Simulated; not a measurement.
# Si2O2Sc2, PBEsol: a self-consistent calculation at fixed positions

Program: an electronic-structure code (development build), plane waves with its own PAW datasets. The cell is a known structure type with other elements put in, at an estimated volume. It was generated, and needn't be a real material.

## Input

Lengths are in Å, energies in eV and positions fractional. Keys for the starting density, mixing and convergence are left out.

```yaml
crystal:
  lattice:
    - [3.198875, 0.0, 0.0]
    - [0.0, 3.562685, 0.0]
    - [0.0, 0.0, 7.838393]
  atoms:
    - { symbol: Si, position: [0.25, 0.25, 0.16758] }
    - { symbol: Si, position: [0.75, 0.75, 0.83242] }
    - { symbol: O, position: [0.75, 0.75, 0.4679] }
    - { symbol: O, position: [0.25, 0.25, 0.5321] }
    - { symbol: Sc, position: [0.75, 0.25, 0.39341] }
    - { symbol: Sc, position: [0.25, 0.75, 0.60659] }
kpoints:
  mp_grid: { grid: [6, 5, 3], shift: [0.0, 0.5, 0.5] }
magnetization:
  spin_polarized: false
scf:
  occupations: { method: fermi_dirac }
  lower_state_search: "off"
hamiltonian:
  pseudopotentials: { kind: paw }
  xc: pbesol
basis:
  ecutwfc: 420
```

## Result

- Free energy: -6587.0438 eV per cell, -1097.8406 eV per atom (its zero depends on the PAW datasets)
- Energy extrapolated to zero smearing: -6586.9704 eV per cell
- Valence electrons: 42
- k-points at the start of the run: 24
- Spin: not polarised

Electrons near each atom are the smooth valence density's integral over a sphere (radii in Å: Si 1.40, O 0.95, Sc 1.40). The spheres may overlap, only waves up to 11 Å⁻¹ are summed, and the values aren't ionic charges.

| Atom | Electrons |
|---|---|
| Si 1 | 3.05 |
| Si 2 | 3.05 |
| O 3 | 5.97 |
| O 4 | 5.97 |
| Sc 5 | 11.33 |
| Sc 6 | 11.33 |

Long-wave Fourier components of the smooth valence density, as its integral over the cell times exp(-iG·r), in electrons:

| h k l | d, Å | Re | Im |
|---|---|---|---|
| 0 0 1 | 7.838 | -23.6 | 0.00 |
| 0 0 2 | 3.919 | 10.8 | 0.00 |
| 0 1 1 | 3.243 | -8.84 | 0.00 |
| 0 1 -1 | 3.243 | 8.84 | 0.00 |
| 1 0 1 | 2.962 | 8.00 | 0.00 |
| 1 0 -1 | 2.962 | -8.00 | 0.00 |
| 0 1 2 | 2.636 | 6.93 | 0.00 |
| 0 1 -2 | 2.636 | -6.93 | 0.00 |
| 0 0 3 | 2.613 | -3.29 | 0.00 |
| 1 0 2 | 2.478 | -14.0 | 0.00 |
| 1 0 -2 | 2.478 | 14.0 | 0.00 |
| 1 1 0 | 2.380 | 2.04 | 0.00 |
| 1 -1 0 | 2.380 | -2.04 | 0.00 |
| 1 1 1 | 2.277 | -0.71 | 0.00 |

This state isn't known to be the ground state.
